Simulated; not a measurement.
# As2EuMn2, a composed functional: a self-consistent calculation at fixed positions

Program: an electronic-structure code (development build), plane waves with its own PAW datasets. The cell matches entry 1525184 of the Crystallography Open Database, at 1.050 times its volume per atom.

## Input

Lengths are in Å, energies in eV and positions fractional. Keys for the starting density, mixing and convergence are left out.

```yaml
crystal:
  lattice:
    - [2.178635, 3.773506, 0.0]
    - [-2.178635, 3.773506, 0.0]
    - [0.0, 0.0, 7.343429]
  atoms:
    - { symbol: As, position: [0.3333, 0.3334, 0.26] }
    - { symbol: As, position: [0.6667, 0.6666, 0.74] }
    - { symbol: Eu, position: [0.0, 0.0, 0.0], spin: 7.0 }
    - { symbol: Mn, position: [0.3333, 0.3334, 0.62], spin: -4.5 }
    - { symbol: Mn, position: [0.6667, 0.6666, 0.38], spin: 4.5 }
kpoints:
  mp_grid: { grid: [5, 5, 3], shift: [0, 0, 0] }
magnetization:
  spin_polarized: true
scf:
  occupations: { method: fermi_dirac }
hamiltonian:
  pseudopotentials: { kind: paw }
  xc:
    exchange: pbe
    correlation: pbe
    exx: { coeff: 0.369, omega: 0.234 }
basis:
  ecutwfc: 420
```

## Result

- Free energy: -26286.9972 eV per cell, -5257.3994 eV per atom (its zero depends on the PAW datasets)
- Energy extrapolated to zero smearing: -26286.9971 eV per cell
- Valence electrons: 77
- k-points at the start of the run: 24
- Spin: collinear
- Total spin moment of the cell: about 7.0 μB

Electrons near each atom are the smooth valence density's integral over a sphere (radii in Å: As 1.40, Eu 1.40, Mn 1.40). The spheres may overlap, only waves up to 11 Å⁻¹ are summed, and the values aren't ionic charges. The spin moments are the program's own, from other spheres that don't overlap.

| Atom | Electrons | Spin moment, μB |
|---|---|---|
| As 1 | 14.25 | -0.04 |
| As 2 | 14.25 | -0.01 |
| Eu 3 | 14.84 | 6.95 |
| Mn 4 | 13.91 | -4.48 |
| Mn 5 | 13.91 | 4.47 |

Long-wave Fourier components of the smooth valence density, as its integral over the cell times exp(-iG·r), in electrons:

| h k l | d, Å | Re | Im |
|---|---|---|---|
| 0 0 1 | 7.343 | -6.88 | 0.00 |
| 0 1 0 | 3.773 | -11.6 | 0.00 |
| 1 0 0 | 3.773 | -11.5 | 0.00 |
| 1 1 0 | 3.773 | -11.5 | 0.00 |
| 0 0 2 | 3.672 | -9.83 | 0.00 |
| 0 1 1 | 3.356 | 13.6 | 0.00 |
| 0 1 -1 | 3.356 | 25.2 | 0.00 |
| 1 0 1 | 3.356 | 13.6 | 0.00 |
| 1 0 -1 | 3.356 | 25.2 | 0.00 |
| 1 1 1 | 3.356 | 25.2 | 0.00 |
| 1 1 -1 | 3.356 | 13.6 | 0.00 |
| 0 1 2 | 2.631 | 2.81 | 0.00 |
| 0 1 -2 | 2.631 | 31.6 | 0.00 |
| 1 0 2 | 2.631 | 2.79 | 0.00 |

This state isn't known to be the ground state.
